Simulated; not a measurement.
# Te4K4Mn2, r2SCAN: a self-consistent calculation at fixed positions

Program: an electronic-structure code (development build), plane waves with its own PAW datasets. The cell is a known structure type with other elements put in, then strained and with its atoms displaced. It was generated, and needn't be a real material.

## Input

Lengths are in Å, energies in eV and positions fractional. Keys for the starting density, mixing and convergence are left out.

```yaml
crystal:
  lattice:
    - [-0.069877, 0.183943, 6.703502]
    - [7.371224, -0.190229, -0.076579]
    - [3.539787, 6.514159, -3.198486]
  atoms:
    - { symbol: Te, position: [0.884032, 0.30808, 0.790222] }
    - { symbol: Te, position: [0.127394, 0.680317, 0.208547] }
    - { symbol: Te, position: [0.602468, 0.084857, 0.228157] }
    - { symbol: Te, position: [0.381027, 0.954988, 0.755712] }
    - { symbol: K, position: [0.134775, 0.209952, 0.280001] }
    - { symbol: K, position: [0.837144, 0.8312, 0.712169] }
    - { symbol: K, position: [0.363829, 0.486125, 0.71761] }
    - { symbol: K, position: [0.700354, 0.521698, 0.303708] }
    - { symbol: Mn, position: [0.269274, 0.012268, 0.004257] }
    - { symbol: Mn, position: [0.761498, 0.989327, 0.035565] }
kpoints:
  mp_grid: { grid: [3, 3, 3], shift: [0.5, 0.0, 0.0] }
magnetization:
  spin_polarized: false
scf:
  occupations: { method: fermi_dirac }
  lower_state_search: "off"
hamiltonian:
  pseudopotentials: { kind: paw }
  xc: r2scan
basis:
  ecutwfc: 500
```

## Result

- Free energy: -41960.5091 eV per cell, -4196.0509 eV per atom (its zero depends on the PAW datasets)
- Energy extrapolated to zero smearing: -41960.3016 eV per cell
- Valence electrons: 130
- k-points at the start of the run: 14
- Spin: not polarised

Electrons near each atom are the smooth valence density's integral over a sphere (radii in Å: Te 1.40, K 1.40, Mn 1.40). The spheres may overlap, only waves up to 11 Å⁻¹ are summed, and the values aren't ionic charges.

| Atom | Electrons |
|---|---|
| Te 1 | 14.17 |
| Te 2 | 14.18 |
| Te 3 | 14.28 |
| Te 4 | 14.20 |
| K 5 | 7.87 |
| K 6 | 7.85 |
| K 7 | 7.83 |
| K 8 | 7.85 |
| Mn 9 | 14.33 |
| Mn 10 | 14.25 |

Long-wave Fourier components of the smooth valence density, as the integral over the cell of the density times exp(-iG·r), in electrons:

| h k l | d, Å | Re | Im |
|---|---|---|---|
| 0 0 1 | 6.687 | 29.6 | -3.02 |
| 0 1 0 | 6.596 | 32.6 | -4.16 |
| 0 1 1 | 6.313 | 31.2 | -0.89 |
| 1 0 0 | 6.123 | -0.21 | 0.44 |
| 1 0 -1 | 5.858 | 0.22 | 1.02 |
| 1 -1 -1 | 5.000 | -4.46 | -3.62 |
| 1 1 0 | 4.908 | -6.92 | 0.20 |
| 1 -1 0 | 4.160 | -24.0 | -1.18 |
| 1 1 1 | 3.968 | 22.1 | 3.33 |
| 1 1 -1 | 3.946 | -23.7 | 0.27 |
| 0 1 -1 | 3.904 | 23.0 | -1.27 |
| 1 -1 -2 | 3.865 | 18.9 | -1.92 |
| 1 0 1 | 3.809 | 3.93 | -3.04 |
| 0 1 2 | 3.728 | 27.9 | -6.14 |

This state isn't known to be the ground state. Spin polarisation was switched off, and a magnetic state may lie much lower.
